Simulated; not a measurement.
# Cu2Te2, PBE +U: a self-consistent calculation at fixed positions

Program: an electronic-structure code (development build), plane waves with its own PAW datasets. The cell is a known structure type with other elements put in, at an estimated volume. It was generated, and needn't be a real material.

## Input

Lengths are in Å, energies in eV and positions fractional. Keys for the starting density, mixing and convergence are left out.

```yaml
crystal:
  lattice:
    - [5.75145454, 2.87572727, 2.87572727]
    - [2.87572727, 5.75145454, 2.87572727]
    - [2.87572727, 2.87572727, 5.75145454]
  atoms:
    - { symbol: Cu, position: [0.0, 0.0, 0.0], spin: 1.0 }
    - { symbol: Cu, position: [0.5, 0.5, 0.5], spin: 1.0 }
    - { symbol: Te, position: [0.25, 0.25, 0.25] }
    - { symbol: Te, position: [0.75, 0.75, 0.75] }
kpoints:
  mp_grid: { grid: [5, 5, 5], shift: [0.5, 0.5, 0.5] }
magnetization:
  spin_polarized: true
scf:
  occupations: { method: fermi_dirac }
hamiltonian:
  pseudopotentials: { kind: paw }
  xc: pbe
  hubbard:
    projectors: all-electron-ortho-atomic
    sites: [{ species: Cu, l: d, u_eff: 3.31 }]
basis:
  ecutwfc: 420
```

## Result

- Free energy: -27209.2056 eV per cell, -6802.3014 eV per atom (its zero depends on the PAW datasets)
- Energy extrapolated to zero smearing: -27209.1629 eV per cell
- Valence electrons: 70
- k-points at the start of the run: 19
- Spin: collinear, with every site's spin moment under 0.01 μB

Electrons near each atom are the smooth valence density's integral over a sphere (radii in Å: Cu 1.40, Te 1.40). The spheres may overlap, only waves up to 11 Å⁻¹ are summed, and the values aren't ionic charges.

| Atom | Electrons |
|---|---|
| Cu 1 | 18.24 |
| Cu 2 | 18.24 |
| Te 3 | 13.90 |
| Te 4 | 13.90 |

Long-wave Fourier components of the smooth valence density, as the integral over the cell of the density times exp(-iG·r), in electrons:

| h k l | d, Å | Re | Im |
|---|---|---|---|
| 0 1 1 | 3.321 | 10.1 | 0.00 |
| 1 0 1 | 3.321 | 10.1 | 0.00 |
| 1 1 0 | 3.321 | 10.1 | 0.00 |
| 2 2 2 | 3.321 | 10.1 | 0.00 |
| 1 1 2 | 2.876 | 46.5 | 0.00 |
| 1 2 1 | 2.876 | 46.5 | 0.00 |
| 2 1 1 | 2.876 | 46.5 | 0.00 |
| 0 1 -1 | 2.033 | 35.4 | 0.00 |
| 1 0 -1 | 2.033 | 35.4 | 0.00 |
| 1 -1 0 | 2.033 | 35.4 | 0.00 |
| 2 3 3 | 2.033 | 35.4 | 0.00 |
| 3 2 3 | 2.033 | 35.4 | 0.00 |
| 3 3 2 | 2.033 | 35.4 | 0.00 |
| 0 0 2 | 1.734 | 10.5 | 0.00 |

This state isn't known to be the ground state.
